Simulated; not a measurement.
# SrTiO2, a composed functional: a self-consistent calculation at fixed positions

Program: an electronic-structure code (development build), plane waves with its own PAW datasets. The cell is a known structure type with other elements put in, at an estimated volume. It was generated, and needn't be a real material.

## Input

Lengths are in Å, energies in eV and positions fractional. Keys for the starting density, mixing and convergence are left out.

```yaml
crystal:
  lattice:
    - [4.032245, 0.0, 0.0]
    - [0.0, 4.032245, 0.0]
    - [0.0, 0.0, 3.510659]
  atoms:
    - { symbol: Sr, position: [0.5, 0.5, 0.5], spin: 0.0 }
    - { symbol: Ti, position: [0.0, 0.0, 0.0], spin: 1.0 }
    - { symbol: O, position: [0.5, 0.0, 0.0], spin: 0.0 }
    - { symbol: O, position: [0.0, 0.5, 0.0], spin: 0.0 }
kpoints:
  mp_grid: { grid: [5, 5, 5], shift: [0, 0, 0] }
magnetization:
  spin_polarized: true
scf:
  occupations: { method: methfessel_paxton, width: 0.0658 }
hamiltonian:
  pseudopotentials: { kind: paw }
  xc: { preset: r2scan0, exx: 0.347 }
basis:
  ecutwfc: 500
```

## Result

- Free energy: -7199.7111 eV per cell, -1799.9278 eV per atom (its zero depends on the PAW datasets)
- Energy extrapolated to zero smearing: -7199.7111 eV per cell
- Valence electrons: 34
- k-points at the start of the run: 18
- Spin: collinear
- Total spin moment of the cell: about 0.0 μB

Electrons near each atom are the smooth valence density's integral over a sphere (radii in Å: Sr 1.40, Ti 1.40, O 0.95). The spheres may overlap, only waves up to 11 Å⁻¹ are summed, and the values aren't ionic charges. The spin moments are the program's own, from other spheres that don't overlap.

| Atom | Electrons | Spin moment, μB |
|---|---|---|
| Sr 1 | 8.09 | -0.02 |
| Ti 2 | 11.27 | 0.13 |
| O 3 | 5.79 | 0.00 |
| O 4 | 5.79 | 0.00 |

Long-wave Fourier components of the smooth valence density, as its integral over the cell times exp(-iG·r), in electrons:

| h k l | d, Å | Re | Im |
|---|---|---|---|
| 0 1 0 | 4.032 | 2.60 | 0.00 |
| 1 0 0 | 4.032 | 2.60 | 0.00 |
| 0 0 1 | 3.511 | 12.3 | 0.00 |
| 1 1 0 | 2.851 | 2.58 | 0.00 |
| 1 -1 0 | 2.851 | 2.47 | 0.00 |
| 0 1 1 | 2.648 | 10.3 | 0.00 |
| 0 1 -1 | 2.648 | 10.3 | 0.00 |
| 1 0 1 | 2.648 | 10.3 | 0.00 |
| 1 0 -1 | 2.648 | 10.3 | 0.00 |
| 1 1 1 | 2.213 | -4.52 | 0.00 |
| 1 1 -1 | 2.213 | -4.52 | 0.00 |
| 1 -1 1 | 2.213 | -4.50 | 0.00 |
| 1 -1 -1 | 2.213 | -4.56 | 0.00 |
| 0 2 0 | 2.016 | 13.6 | 0.00 |

This state isn't known to be the ground state. A hybrid can settle in a wrong state on a partly filled d or f shell, so these values are doubtful.
